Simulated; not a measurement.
# Ag6S8P2, a composed functional: a self-consistent calculation at fixed positions

Program: an electronic-structure code (development build), plane waves with its own PAW datasets. The cell is a slab in vacuum. It was generated, and needn't be a real material.

## Input

Lengths are in Å, energies in eV and positions fractional. Keys for the starting density, mixing and convergence are left out.

```yaml
crystal:
  lattice:
    - [6.513869, 0.0, 0.0]
    - [0.044567, -6.661804, 0.0]
    - [0.0, 0.0, 23.20528059]
  atoms:
    - { symbol: Ag, position: [0.075506, 0.655819, 0.53802887] }
    - { symbol: Ag, position: [0.646741, 0.352639, 0.37580885] }
    - { symbol: S, position: [0.258024, 0.290416, 0.53389441] }
    - { symbol: S, position: [0.793879, 0.719076, 0.37093696] }
    - { symbol: S, position: [0.721993, 0.570266, 0.53793622] }
    - { symbol: S, position: [0.192294, 0.440764, 0.37433855] }
    - { symbol: S, position: [0.191506, 0.849802, 0.44722482] }
    - { symbol: S, position: [0.694499, 0.152195, 0.45196305] }
    - { symbol: S, position: [0.200967, 0.835923, 0.63370406] }
    - { symbol: S, position: [0.664247, 0.155901, 0.6086383] }
    - { symbol: Ag, position: [0.066316, 0.197609, 0.44091604] }
    - { symbol: Ag, position: [0.572567, 0.800631, 0.46266679] }
    - { symbol: Ag, position: [0.058366, 0.193861, 0.62209126] }
    - { symbol: Ag, position: [0.545624, 0.79387, 0.61264898] }
    - { symbol: P, position: [0.603876, 0.333217, 0.53370151] }
    - { symbol: P, position: [0.107003, 0.681133, 0.36629594] }
kpoints:
  mp_grid: { grid: [3, 3, 1], shift: [0.5, 0.0, 0.0] }
magnetization:
  spin_polarized: false
scf:
  occupations: { method: fermi_dirac }
  lower_state_search: "off"
hamiltonian:
  pseudopotentials: { kind: paw }
  xc: { exchange: { rpw86: 0.87, pbe: 0.13 }, correlation: pbesol }
efield:
  axis: 3
  dipole_correction: true
basis:
  ecutwfc: 420
```

## Result

- Free energy: -54710.1075 eV per cell, -3419.3817 eV per atom (its zero depends on the PAW datasets)
- Energy extrapolated to zero smearing: -54709.9974 eV per cell
- Valence electrons: 172
- k-points at the start of the run: 5
- Spin: not polarised

Electrons near each atom are the smooth valence density's integral over a sphere (radii in Å: Ag 1.40, S 1.32, P 1.39). The spheres may overlap, only waves up to 11 Å⁻¹ are summed, and the values aren't ionic charges.

| Atom | Electrons |
|---|---|
| Ag 1 | 18.02 |
| Ag 2 | 18.04 |
| S 3 | 5.30 |
| S 4 | 5.42 |
| S 5 | 5.96 |
| S 6 | 5.94 |
| S 7 | 5.38 |
| S 8 | 5.49 |
| S 9 | 5.22 |
| S 10 | 5.34 |
| Ag 11 | 18.16 |
| Ag 12 | 18.05 |
| Ag 13 | 17.92 |
| Ag 14 | 18.06 |
| P 15 | 5.49 |
| P 16 | 5.64 |

Long-wave Fourier components of the smooth valence density, as the integral over the cell of the density times exp(-iG·r), in electrons:

| h k l | d, Å | Re | Im |
|---|---|---|---|
| 0 0 1 | 23.205 | -143 | 1.33 |
| 0 0 2 | 11.603 | 73.2 | -1.26 |
| 0 0 3 | 7.735 | -0.95 | -1.49 |
| 0 1 0 | 6.662 | -2.11 | 1.90 |
| 1 0 0 | 6.514 | 5.86 | 4.48 |
| 0 1 1 | 6.403 | -7.49 | 10.3 |
| 0 1 -1 | 6.403 | 10.5 | -18.2 |
| 1 0 1 | 6.271 | 5.04 | 0.31 |
| 1 0 -1 | 6.271 | -15.8 | -6.07 |
| 0 0 4 | 5.801 | -39.6 | 7.22 |
| 0 1 2 | 5.777 | 14.6 | -6.32 |
| 0 1 -2 | 5.777 | -15.3 | 24.8 |
| 1 0 2 | 5.680 | -9.69 | -5.72 |
| 1 0 -2 | 5.680 | 18.6 | 3.34 |

This state isn't known to be the ground state.
